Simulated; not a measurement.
# Ni2Cl2, PBEsol: a self-consistent calculation at fixed positions

Program: an electronic-structure code (development build), plane waves with its own PAW datasets. The cell is a known structure type with other elements put in, at an estimated volume. It was generated, and needn't be a real material.

## Input

Lengths are in Å, energies in eV and positions fractional. Keys for the starting density, mixing and convergence are left out.

```yaml
crystal:
  lattice:
    - [0.0, 4.03203993, 0.0]
    - [4.03203993, 0.0, 0.0]
    - [2.01601997, 2.01601997, -4.91174219]
  atoms:
    - { symbol: Ni, position: [0.116, 0.116, 0.768] }
    - { symbol: Ni, position: [0.884, 0.884, 0.232] }
    - { symbol: Cl, position: [0.347, 0.347, 0.306] }
    - { symbol: Cl, position: [0.653, 0.653, 0.694] }
kpoints:
  mp_grid: { grid: [5, 5, 4], shift: [0.5, 0.5, 0.0] }
magnetization:
  spin_polarized: false
scf:
  occupations: { method: fermi_dirac }
  lower_state_search: "off"
hamiltonian:
  pseudopotentials: { kind: paw }
  xc: pbesol
basis:
  ecutwfc: 420
```

## Result

- Free energy: -13729.5850 eV per cell, -3432.3962 eV per atom (its zero depends on the PAW datasets)
- Energy extrapolated to zero smearing: -13729.4450 eV per cell
- Valence electrons: 50
- k-points at the start of the run: 33
- Spin: not polarised

Electrons near each atom are the smooth valence density's integral over a sphere (radii in Å: Ni 1.38, Cl 1.28). The spheres may overlap, only waves up to 11 Å⁻¹ are summed, and the values aren't ionic charges.

| Atom | Electrons |
|---|---|
| Ni 1 | 17.15 |
| Ni 2 | 17.15 |
| Cl 3 | 6.12 |
| Cl 4 | 6.12 |

Long-wave Fourier components of the smooth valence density, as its integral over the cell times exp(-iG·r), in electrons:

| h k l | d, Å | Re | Im |
|---|---|---|---|
| 0 0 1 | 4.912 | -0.09 | 0.00 |
| 0 1 0 | 3.730 | 17.0 | 0.00 |
| 0 1 1 | 3.730 | 17.0 | 0.00 |
| 1 0 0 | 3.730 | 17.0 | 0.00 |
| 1 0 1 | 3.730 | 17.0 | 0.00 |
| 1 -1 0 | 2.851 | 32.9 | 0.00 |
| 1 1 1 | 2.851 | 32.9 | 0.00 |
| 0 1 2 | 2.542 | -9.27 | 0.00 |
| 0 1 -1 | 2.542 | -9.27 | 0.00 |
| 1 0 2 | 2.542 | -9.27 | 0.00 |
| 1 0 -1 | 2.542 | -9.27 | 0.00 |
| 1 1 0 | 2.466 | 1.10 | 0.00 |
| 1 -1 1 | 2.466 | 1.10 | 0.00 |
| 1 -1 -1 | 2.466 | 1.10 | 0.00 |

This state isn't known to be the ground state.
